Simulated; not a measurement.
# Fe2O6La2, r2SCAN: a self-consistent calculation at fixed positions

Program: an electronic-structure code (development build), plane waves with its own PAW datasets. The cell is a known structure type with other elements put in, at an estimated volume. It was generated, and needn't be a real material.

## Input

Lengths are in Å, energies in eV and positions fractional. Keys for the starting density, mixing and convergence are left out.

```yaml
crystal:
  lattice:
    - [0.0, 4.08544914, 4.08544914]
    - [4.08544914, 0.0, 4.08544914]
    - [4.08544914, 4.08544914, 0.0]
  atoms:
    - { symbol: Fe, position: [0.0, 0.0, 0.0], spin: 5.0 }
    - { symbol: Fe, position: [0.5, 0.5, 0.5], spin: -5.0 }
    - { symbol: O, position: [0.75, 0.25, 0.25] }
    - { symbol: O, position: [0.25, 0.75, 0.75] }
    - { symbol: O, position: [0.25, 0.75, 0.25] }
    - { symbol: O, position: [0.75, 0.25, 0.75] }
    - { symbol: O, position: [0.25, 0.25, 0.75] }
    - { symbol: O, position: [0.75, 0.75, 0.25] }
    - { symbol: La, position: [0.25, 0.25, 0.25] }
    - { symbol: La, position: [0.75, 0.75, 0.75] }
kpoints:
  mp_grid: { grid: [4, 4, 4], shift: [0.0, 0.0, 0.0] }
magnetization:
  spin_polarized: true
scf:
  occupations: { method: fermi_dirac, width: 0.0193 }
hamiltonian:
  pseudopotentials: { kind: paw }
  xc: r2scan
basis:
  ecutwfc: 500
```

## Result

- Free energy: -24923.1798 eV per cell, -2492.3180 eV per atom (its zero depends on the PAW datasets)
- Energy extrapolated to zero smearing: -24923.1798 eV per cell
- Valence electrons: 90
- k-points at the start of the run: 8
- Spin: collinear
- Total spin moment of the cell: about 0.0 μB

Electrons near each atom are the smooth valence density's integral over a sphere (radii in Å: Fe 1.40, O 0.95, La 1.40). The spheres may overlap, only waves up to 11 Å⁻¹ are summed, and the values aren't ionic charges. The spin moments are the program's own, from other spheres that don't overlap.

| Atom | Electrons | Spin moment, μB |
|---|---|---|
| Fe 1 | 15.69 | 3.85 |
| Fe 2 | 15.69 | -3.85 |
| O 3 | 5.66 | 0.00 |
| O 4 | 5.66 | 0.00 |
| O 5 | 5.66 | 0.00 |
| O 6 | 5.66 | 0.00 |
| O 7 | 5.66 | 0.00 |
| O 8 | 5.66 | 0.00 |
| La 9 | 7.93 | 0.00 |
| La 10 | 7.93 | 0.00 |

Long-wave Fourier components of the smooth valence density, as the integral over the cell of the density times exp(-iG·r), in electrons:

| h k l | d, Å | Re | Im |
|---|---|---|---|
| 0 1 1 | 4.085 | 24.3 | 0.00 |
| 1 0 1 | 4.085 | 24.3 | 0.00 |
| 1 1 0 | 4.085 | 24.3 | 0.00 |
| 0 1 -1 | 2.889 | 20.4 | 0.00 |
| 1 0 -1 | 2.889 | 20.4 | 0.00 |
| 1 1 2 | 2.889 | 20.4 | 0.00 |
| 1 2 1 | 2.889 | 20.4 | 0.00 |
| 1 -1 0 | 2.889 | 20.4 | 0.00 |
| 2 1 1 | 2.889 | 20.4 | 0.00 |
| 0 0 2 | 2.359 | -7.93 | 0.00 |
| 0 2 0 | 2.359 | -7.93 | 0.00 |
| 2 0 0 | 2.359 | -7.93 | 0.00 |
| 2 2 2 | 2.359 | -7.93 | 0.00 |
| 0 2 2 | 2.043 | 38.7 | 0.00 |

This state isn't known to be the ground state.
